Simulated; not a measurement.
# Li2Sn2In2Sc2Cd6, a composed functional: a self-consistent calculation at fixed positions

Program: an electronic-structure code (development build), plane waves with its own PAW datasets. The cell is a stack of two films. It was generated, and needn't be a real material.

## Input

Lengths are in Å, energies in eV and positions fractional. Keys for the starting density, mixing and convergence are left out.

```yaml
crystal:
  lattice:
    - [5.031551, -0.049583, 0.060246]
    - [0.06736, -6.447483, -0.038309]
    - [0.132401, 0.061971, 10.818308]
  atoms:
    - { symbol: Li, position: [0.583394, 0.944723, 0.139621] }
    - { symbol: Li, position: [0.054215, 0.415437, 0.333991] }
    - { symbol: Sn, position: [0.600132, 0.463778, 0.137908] }
    - { symbol: Sn, position: [0.139191, 0.926616, 0.347594] }
    - { symbol: In, position: [0.047658, 0.671306, 0.123509] }
    - { symbol: In, position: [0.621713, 0.202078, 0.33926] }
    - { symbol: Sc, position: [0.50674, 0.957536, 0.602913] }
    - { symbol: Sc, position: [0.924537, 0.492126, 0.794293] }
    - { symbol: Cd, position: [0.481431, 0.743705, 0.883288] }
    - { symbol: Cd, position: [0.932503, 0.241461, 0.556326] }
    - { symbol: Cd, position: [0.488299, 0.48718, 0.644977] }
    - { symbol: Cd, position: [0.954185, 0.735039, 0.550101] }
    - { symbol: Cd, position: [0.491337, 0.192139, 0.871522] }
    - { symbol: Cd, position: [0.913299, 0.995822, 0.788404] }
kpoints:
  mp_grid: { grid: [4, 3, 2], shift: [0.0, 0.5, 0.0] }
magnetization:
  spin_polarized: false
scf:
  occupations: { method: methfessel_paxton, width: 0.0181 }
  lower_state_search: "off"
hamiltonian:
  pseudopotentials: { kind: paw }
  xc:
    exchange: { pbe: { weight: 1.0, kappa: 1.238, mu: 0.2272 } }
    correlation: { pbe: { weight: 1.0, beta: 0.0388 } }
basis:
  ecutwfc: 420
```

## Result

- Free energy: -77731.3868 eV per cell, -5552.2419 eV per atom (its zero depends on the PAW datasets)
- Energy extrapolated to zero smearing: -77731.3866 eV per cell
- Valence electrons: 202
- k-points at the start of the run: 14
- Spin: not polarised

Electrons near each atom are the smooth valence density's integral over a sphere (radii in Å: Li 1.40, Sn 1.40, In 1.40, Sc 1.40, Cd 1.40). The spheres may overlap, only waves up to 11 Å⁻¹ are summed, and the values aren't ionic charges.

| Atom | Electrons |
|---|---|
| Li 1 | 2.51 |
| Li 2 | 2.64 |
| Sn 3 | 12.30 |
| Sn 4 | 12.28 |
| In 5 | 11.52 |
| In 6 | 11.57 |
| Sc 7 | 9.46 |
| Sc 8 | 9.44 |
| Cd 9 | 18.77 |
| Cd 10 | 18.87 |
| Cd 11 | 18.82 |
| Cd 12 | 18.90 |
| Cd 13 | 18.78 |
| Cd 14 | 18.85 |

Long-wave Fourier components of the smooth valence density, as its integral over the cell times exp(-iG·r), in electrons:

| h k l | d, Å | Re | Im |
|---|---|---|---|
| 0 0 1 | 10.815 | -17.8 | 45.0 |
| 0 1 0 | 6.446 | 1.93 | 3.55 |
| 0 1 -1 | 5.567 | -6.35 | 4.50 |
| 0 1 1 | 5.508 | -6.00 | 13.9 |
| 0 0 2 | 5.408 | -8.40 | -1.41 |
| 1 0 0 | 5.030 | -4.68 | 23.5 |
| 1 0 1 | 4.604 | -43.3 | -15.3 |
| 1 0 -1 | 4.519 | -20.9 | 4.67 |
| 0 1 -2 | 4.168 | -15.0 | -31.7 |
| 0 1 2 | 4.119 | 5.81 | 45.9 |
| 1 1 0 | 4.005 | 28.9 | 14.3 |
| 1 -1 0 | 3.926 | -1.97 | -18.1 |
| 1 1 1 | 3.771 | -6.99 | -0.49 |
| 1 1 -1 | 3.742 | -10.5 | 1.89 |

This state isn't known to be the ground state.
